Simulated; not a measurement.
# Nb4Ni4Ge4, a composed functional: a self-consistent calculation at fixed positions

Program: an electronic-structure code (development build), plane waves with its own PAW datasets. The cell matches entry 2021102 of the Crystallography Open Database, at 0.982 times its volume per atom.

## Input

Lengths are in Å, energies in eV and positions fractional. Keys for the starting density, mixing and convergence are left out.

```yaml
crystal:
  lattice:
    - [6.261429, 0.0, 0.0]
    - [0.0, 3.738925, 0.0]
    - [0.0, 0.0, 7.160449]
  atoms:
    - { symbol: Nb, position: [0.01789, 0.25, 0.67656] }
    - { symbol: Nb, position: [0.48211, 0.75, 0.17656] }
    - { symbol: Nb, position: [0.51789, 0.25, 0.82344] }
    - { symbol: Nb, position: [0.98211, 0.75, 0.32344] }
    - { symbol: Ni, position: [0.15738, 0.25, 0.06922] }
    - { symbol: Ni, position: [0.34262, 0.75, 0.56922] }
    - { symbol: Ni, position: [0.65738, 0.25, 0.43078] }
    - { symbol: Ni, position: [0.84262, 0.75, 0.93078] }
    - { symbol: Ge, position: [0.27997, 0.25, 0.38311] }
    - { symbol: Ge, position: [0.22003, 0.75, 0.88311] }
    - { symbol: Ge, position: [0.77997, 0.25, 0.11689] }
    - { symbol: Ge, position: [0.72003, 0.75, 0.61689] }
kpoints:
  mp_grid: { grid: [3, 5, 3], shift: [0.5, 0.0, 0.5] }
magnetization:
  spin_polarized: false
scf:
  occupations: { method: fermi_dirac }
  lower_state_search: "off"
hamiltonian:
  pseudopotentials: { kind: paw }
  xc: { exchange: { rpbe: 0.36, pbe: 0.64 }, correlation: pbe }
basis:
  ecutwfc: 420
```

## Result

- Free energy: -58779.2646 eV per cell, -4898.2720 eV per atom (its zero depends on the PAW datasets)
- Energy extrapolated to zero smearing: -58779.1471 eV per cell
- Valence electrons: 180
- k-points at the start of the run: 12
- Spin: not polarised

Electrons near each atom are the smooth valence density's integral over a sphere (radii in Å: Nb 1.40, Ni 1.38, Ge 1.40). The spheres may overlap, only waves up to 11 Å⁻¹ are summed, and the values aren't ionic charges.

| Atom | Electrons |
|---|---|
| Nb 1 | 11.36 |
| Nb 2 | 11.36 |
| Nb 3 | 11.36 |
| Nb 4 | 11.36 |
| Ni 5 | 18.07 |
| Ni 6 | 18.07 |
| Ni 7 | 18.07 |
| Ni 8 | 18.07 |
| Ge 9 | 13.63 |
| Ge 10 | 13.63 |
| Ge 11 | 13.63 |
| Ge 12 | 13.63 |

Long-wave Fourier components of the smooth valence density, as the integral over the cell of the density times exp(-iG·r), in electrons:

| h k l | d, Å | Re | Im |
|---|---|---|---|
| 1 0 1 | 4.713 | 21.0 | 0.00 |
| 1 0 -1 | 4.713 | 21.0 | 0.00 |
| 0 0 2 | 3.580 | 22.8 | 0.00 |
| 0 1 1 | 3.314 | -24.6 | 0.00 |
| 0 1 -1 | 3.314 | 24.6 | 0.00 |
| 2 0 0 | 3.131 | -31.4 | 0.00 |
| 1 0 2 | 3.108 | 0.70 | 0.00 |
| 1 0 -2 | 3.108 | -0.70 | 0.00 |
| 1 1 1 | 2.929 | -11.6 | 0.00 |
| 1 1 -1 | 2.929 | -11.6 | 0.00 |
| 1 -1 1 | 2.929 | 11.6 | 0.00 |
| 1 -1 -1 | 2.929 | 11.6 | 0.00 |
| 2 0 1 | 2.869 | -6.21 | 0.00 |
| 2 0 -1 | 2.869 | 6.21 | 0.00 |

This state isn't known to be the ground state. Spin polarisation was switched off, and a magnetic state may lie much lower.
